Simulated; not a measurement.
# Ga3Tb, a composed functional: a self-consistent calculation at fixed positions

Program: an electronic-structure code (development build), plane waves with its own PAW datasets. The cell is disordered. It was generated, and needn't be a real material.

## Input

Lengths are in Å, energies in eV and positions fractional. Keys for the starting density, mixing and convergence are left out.

```yaml
crystal:
  lattice:
    - [4.747238, 0.042384, -0.604092]
    - [0.655713, 4.328666, -0.400108]
    - [0.91108, 0.389676, 3.888035]
  atoms:
    - { symbol: Ga, position: [0.170609, 0.867716, 0.65306] }
    - { symbol: Ga, position: [0.652335, 0.078071, 0.674017] }
    - { symbol: Ga, position: [0.466243, 0.736679, 0.123581] }
    - { symbol: Tb, position: [0.019365, 0.352871, 0.14912] }
kpoints:
  mp_grid: { grid: [4, 4, 5], shift: [0.0, 0.5, 0.0] }
magnetization:
  spin_polarized: false
scf:
  occupations: { method: fermi_dirac }
  lower_state_search: "off"
hamiltonian:
  pseudopotentials: { kind: paw }
  xc:
    exchange: { pbe: { weight: 1.0, kappa: 0.934, mu: 0.2468 } }
    correlation: pbe
basis:
  ecutwfc: 420
```

## Result

- Free energy: -21367.1783 eV per cell, -5341.7946 eV per atom (its zero depends on the PAW datasets)
- Energy extrapolated to zero smearing: -21366.7721 eV per cell
- Valence electrons: 58
- k-points at the start of the run: 40
- Spin: not polarised

Electrons near each atom are the smooth valence density's integral over a sphere (radii in Å: Ga 1.40, Tb 1.40). The spheres may overlap, only waves up to 11 Å⁻¹ are summed, and the values aren't ionic charges.

| Atom | Electrons |
|---|---|
| Ga 1 | 12.33 |
| Ga 2 | 12.07 |
| Ga 3 | 12.25 |
| Tb 4 | 16.91 |

Long-wave Fourier components of the smooth valence density, as its integral over the cell times exp(-iG·r), in electrons:

| h k l | d, Å | Re | Im |
|---|---|---|---|
| 1 0 0 | 4.695 | 3.16 | -4.82 |
| 0 1 0 | 4.332 | 6.97 | 1.93 |
| 0 0 1 | 3.990 | 4.98 | -0.79 |
| 1 1 0 | 3.483 | 2.31 | -11.3 |
| 1 0 1 | 3.199 | -2.12 | -5.47 |
| 0 1 1 | 2.971 | -14.6 | 17.3 |
| 1 -1 0 | 2.951 | -17.8 | 14.4 |
| 1 0 -1 | 2.902 | 2.81 | 2.98 |
| 0 1 -1 | 2.900 | -8.92 | -18.7 |
| 1 1 1 | 2.753 | -25.0 | -3.02 |
| 1 1 -1 | 2.511 | 10.3 | -21.9 |
| 1 -1 1 | 2.425 | 16.4 | 9.38 |
| 2 0 0 | 2.347 | 9.32 | -13.0 |
| 1 -1 -1 | 2.323 | -13.5 | 16.5 |

This state isn't known to be the ground state.
